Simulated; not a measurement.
# BaF8C2, PBE: a self-consistent calculation at fixed positions

Program: an electronic-structure code (development build), plane waves with its own PAW datasets. The cell is a known structure type with other elements put in, then strained and with its atoms displaced. It was generated, and needn't be a real material.

## Input

Lengths are in Å, energies in eV and positions fractional. Keys for the starting density, mixing and convergence are left out.

```yaml
crystal:
  lattice:
    - [-0.155528, 5.012163, 0.042684]
    - [6.367426, -2.700169, -0.007837]
    - [1.772776, -0.092635, -4.762761]
  atoms:
    - { symbol: Ba, position: [0.996933, 0.001889, 0.996645] }
    - { symbol: F, position: [0.59996, 0.193661, 0.07188] }
    - { symbol: F, position: [0.407036, 0.805237, 0.924519] }
    - { symbol: F, position: [0.778288, 0.544561, 0.149623] }
    - { symbol: F, position: [0.227307, 0.460713, 0.847831] }
    - { symbol: F, position: [0.38862, 0.230728, 0.465749] }
    - { symbol: F, position: [0.15556, 0.766115, 0.533679] }
    - { symbol: F, position: [0.609238, 0.769375, 0.537872] }
    - { symbol: F, position: [0.841788, 0.235099, 0.461193] }
    - { symbol: C, position: [0.660616, 0.310258, 0.293459] }
    - { symbol: C, position: [0.343682, 0.697259, 0.706033] }
kpoints:
  mp_grid: { grid: [4, 3, 4], shift: [0.0, 0.5, 0.5] }
magnetization:
  spin_polarized: false
scf:
  occupations: { method: fermi_dirac }
  lower_state_search: "off"
hamiltonian:
  pseudopotentials: { kind: paw }
  xc: pbe
basis:
  ecutwfc: 420
```

## Result

- Free energy: -12910.9263 eV per cell, -1173.7206 eV per atom (its zero depends on the PAW datasets)
- Energy extrapolated to zero smearing: -12910.8364 eV per cell
- Valence electrons: 74
- k-points at the start of the run: 24
- Spin: not polarised

Electrons near each atom are the smooth valence density's integral over a sphere (radii in Å: Ba 1.40, F 0.96, C 1.06). The spheres may overlap, only waves up to 11 Å⁻¹ are summed, and the values aren't ionic charges.

| Atom | Electrons |
|---|---|
| Ba 1 | 7.37 |
| F 2 | 6.74 |
| F 3 | 6.76 |
| F 4 | 6.81 |
| F 5 | 6.80 |
| F 6 | 6.77 |
| F 7 | 6.81 |
| F 8 | 6.79 |
| F 9 | 6.83 |
| C 10 | 5.01 |
| C 11 | 5.06 |

Long-wave Fourier components of the smooth valence density, as its integral over the cell times exp(-iG·r), in electrons:

| h k l | d, Å | Re | Im |
|---|---|---|---|
| 0 1 0 | 5.893 | -0.32 | 0.12 |
| 0 0 1 | 4.766 | -1.23 | 0.23 |
| 1 -1 0 | 4.696 | -9.29 | 0.28 |
| 0 1 1 | 4.555 | -12.6 | 0.14 |
| 1 0 0 | 4.522 | -8.24 | 0.35 |
| 1 -1 -1 | 3.635 | 16.7 | 0.08 |
| 1 0 1 | 3.492 | 16.3 | 0.04 |
| 0 1 -1 | 3.204 | 10.0 | -0.11 |
| 1 -2 0 | 3.172 | 8.82 | 0.08 |
| 1 -1 1 | 3.115 | -16.0 | 0.57 |
| 1 0 -1 | 3.103 | -15.8 | 0.84 |
| 1 -2 -1 | 3.085 | -1.00 | -0.51 |
| 0 2 1 | 3.016 | 16.6 | -0.38 |
| 1 1 0 | 3.015 | 7.19 | 0.05 |

This state isn't known to be the ground state.
